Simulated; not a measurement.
# Cu2ZnSnS4, PBE with on-site exact exchange: a self-consistent calculation at fixed positions

Program: an electronic-structure code (development build), plane waves with its own PAW datasets. The cell is strained, with displaced atoms. It was generated, and needn't be a real material.

## Input

Lengths are in Å, energies in eV and positions fractional. Keys for the starting density, mixing and convergence are left out.

```yaml
crystal:
  lattice:
    - [-0.020538, 5.374684, 0.117462]
    - [5.368241, -0.020538, 0.151534]
    - [2.52258, 2.559814, -5.405797]
  atoms:
    - { symbol: Cu, position: [0.983841, 0.008503, 0.012349] }
    - { symbol: Cu, position: [0.757198, 0.26502, 0.485005] }
    - { symbol: Zn, position: [0.276801, 0.758513, 0.497193] }
    - { symbol: Sn, position: [0.507333, 0.490698, 0.013607] }
    - { symbol: S, position: [0.351061, 0.869144, 0.736357] }
    - { symbol: S, position: [0.151339, 0.102211, 0.258994] }
    - { symbol: S, position: [0.869182, 0.389349, 0.745167] }
    - { symbol: S, position: [0.612921, 0.613793, 0.294277] }
kpoints:
  mp_grid: { grid: [4, 4, 3], shift: [0.0, 0.5, 0.5] }
magnetization:
  spin_polarized: true
scf:
  occupations: { method: fermi_dirac }
hamiltonian:
  pseudopotentials: { kind: paw }
  xc: pbe
  hubbard:
    projectors: all-electron-ortho-atomic
    sites: [{ species: Cu, l: d, exx: { coeff: 0.18 } }]
basis:
  ecutwfc: 420
```

## Result

- Free energy: -26187.0929 eV per cell, -3273.3866 eV per atom (its zero depends on the PAW datasets)
- Energy extrapolated to zero smearing: -26187.0924 eV per cell
- Valence electrons: 88
- k-points at the start of the run: 24
- Spin: collinear, with every site's spin moment under 0.01 μB

Electrons near each atom are the smooth valence density's integral over a sphere (radii in Å: Cu 1.40, Zn 1.40, Sn 1.40, S 1.32). The spheres may overlap, only waves up to 11 Å⁻¹ are summed, and the values aren't ionic charges.

| Atom | Electrons |
|---|---|
| Cu 1 | 18.51 |
| Cu 2 | 18.68 |
| Zn 3 | 12.02 |
| Sn 4 | 12.43 |
| S 5 | 5.55 |
| S 6 | 5.49 |
| S 7 | 5.49 |
| S 8 | 5.61 |

Long-wave Fourier components of the smooth valence density, as its integral over the cell times exp(-iG·r), in electrons:

| h k l | d, Å | Re | Im |
|---|---|---|---|
| 0 0 1 | 5.530 | -1.19 | -3.92 |
| 0 1 0 | 4.934 | 4.86 | -7.63 |
| 1 0 0 | 4.916 | 4.66 | 8.08 |
| 1 0 1 | 4.751 | 8.98 | -4.40 |
| 0 1 1 | 4.723 | 5.92 | 3.33 |
| 1 -1 0 | 3.813 | -0.12 | -0.22 |
| 1 1 1 | 3.777 | 0.25 | 3.11 |
| 1 1 0 | 3.225 | 47.7 | -15.0 |
| 1 -1 1 | 3.152 | 45.7 | -10.2 |
| 1 -1 -1 | 3.126 | 45.7 | 12.6 |
| 0 1 -1 | 3.120 | 9.34 | 5.12 |
| 1 0 -1 | 3.103 | 6.79 | -4.86 |
| 1 1 2 | 3.022 | 45.9 | 6.54 |
| 1 0 2 | 2.980 | 2.57 | 7.18 |

This state isn't known to be the ground state.
